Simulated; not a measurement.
# TbBPd3, LDA with spin-orbit coupling: a self-consistent calculation at fixed positions

Program: an electronic-structure code (development build), plane waves with its own PAW datasets. The cell matches entry 1511299 of the Crystallography Open Database, at 1.029 times its volume per atom.

## Input

Lengths are in Å, energies in eV and positions fractional. Keys for the starting density, mixing and convergence are left out.

```yaml
crystal:
  lattice:
    - [4.17709004, 0.0, 0.0]
    - [0.0, 4.17709004, 0.0]
    - [0.0, 0.0, 4.17709004]
  atoms:
    - { symbol: Tb, position: [0.0, 0.0, 0.0], spin: 6, spin_axis: [0.0, 0.0, 1.0] }
    - { symbol: B, position: [0.5, 0.5, 0.5] }
    - { symbol: Pd, position: [0.0, 0.5, 0.5], spin: 1, spin_axis: [0.0, 0.0, 1.0] }
    - { symbol: Pd, position: [0.5, 0.0, 0.5], spin: 1, spin_axis: [0.0, 0.0, 1.0] }
    - { symbol: Pd, position: [0.5, 0.5, 0.0], spin: 1, spin_axis: [0.0, 0.0, 1.0] }
kpoints:
  mp_grid: { grid: [4, 4, 4], shift: [0.0, 0.0, 0.0] }
magnetization:
  noncollinear: true
  spin_orbit: true
scf:
  occupations: { method: fermi_dirac }
hamiltonian:
  pseudopotentials: { kind: paw_fr }
  xc: lda
basis:
  ecutwfc: 420
```

## Result

- Free energy: -30437.0069 eV per cell, -6087.4014 eV per atom (its zero depends on the PAW datasets)
- Energy extrapolated to zero smearing: -30436.8481 eV per cell
- Valence electrons: 76
- k-points at the start of the run: 18
- Spin: spinor wavefunctions
- Total spin moment of the cell: about (0.0, 0.0, 5.9) μB

Electrons near each atom are the smooth valence density's integral over a sphere (radii in Å: Tb 1.40, B 1.15, Pd 1.40). The spheres may overlap, only waves up to 11 Å⁻¹ are summed, and the values aren't ionic charges. The spin moments are the program's own, under a smooth weight round each atom that overlaps its neighbours', so an atom can show some of a neighbour's spin and they needn't add up to the total.

| Atom | Electrons | Spin moment (x, y, z), μB |
|---|---|---|
| Tb 1 | 16.86 | 0.00, 0.00, 5.53 |
| B 2 | 3.38 | 0.00, 0.00, 0.02 |
| Pd 3 | 17.63 | 0.00, 0.00, 0.03 |
| Pd 4 | 17.63 | 0.00, 0.00, 0.03 |
| Pd 5 | 17.63 | 0.00, 0.00, 0.03 |

Long-wave Fourier components of the smooth valence density, as its integral over the cell times exp(-iG·r), in electrons:

| h k l | d, Å | Re | Im |
|---|---|---|---|
| 0 0 1 | 4.177 | -1.98 | 0.00 |
| 0 1 0 | 4.177 | -1.99 | 0.00 |
| 1 0 0 | 4.177 | -1.99 | 0.00 |
| 0 1 1 | 2.954 | 1.19 | 0.00 |
| 0 1 -1 | 2.954 | 1.19 | 0.00 |
| 1 0 1 | 2.954 | 1.19 | 0.00 |
| 1 0 -1 | 2.954 | 1.19 | 0.00 |
| 1 1 0 | 2.954 | 1.19 | 0.00 |
| 1 -1 0 | 2.954 | 1.19 | 0.00 |
| 1 1 1 | 2.412 | 36.8 | 0.00 |
| 1 1 -1 | 2.412 | 36.8 | 0.00 |
| 1 -1 1 | 2.412 | 36.8 | 0.00 |
| 1 -1 -1 | 2.412 | 36.8 | 0.00 |
| 0 0 2 | 2.088 | 32.1 | 0.00 |

This state isn't known to be the ground state. An open f shell has many self-consistent states, and a run often ends in a higher one.
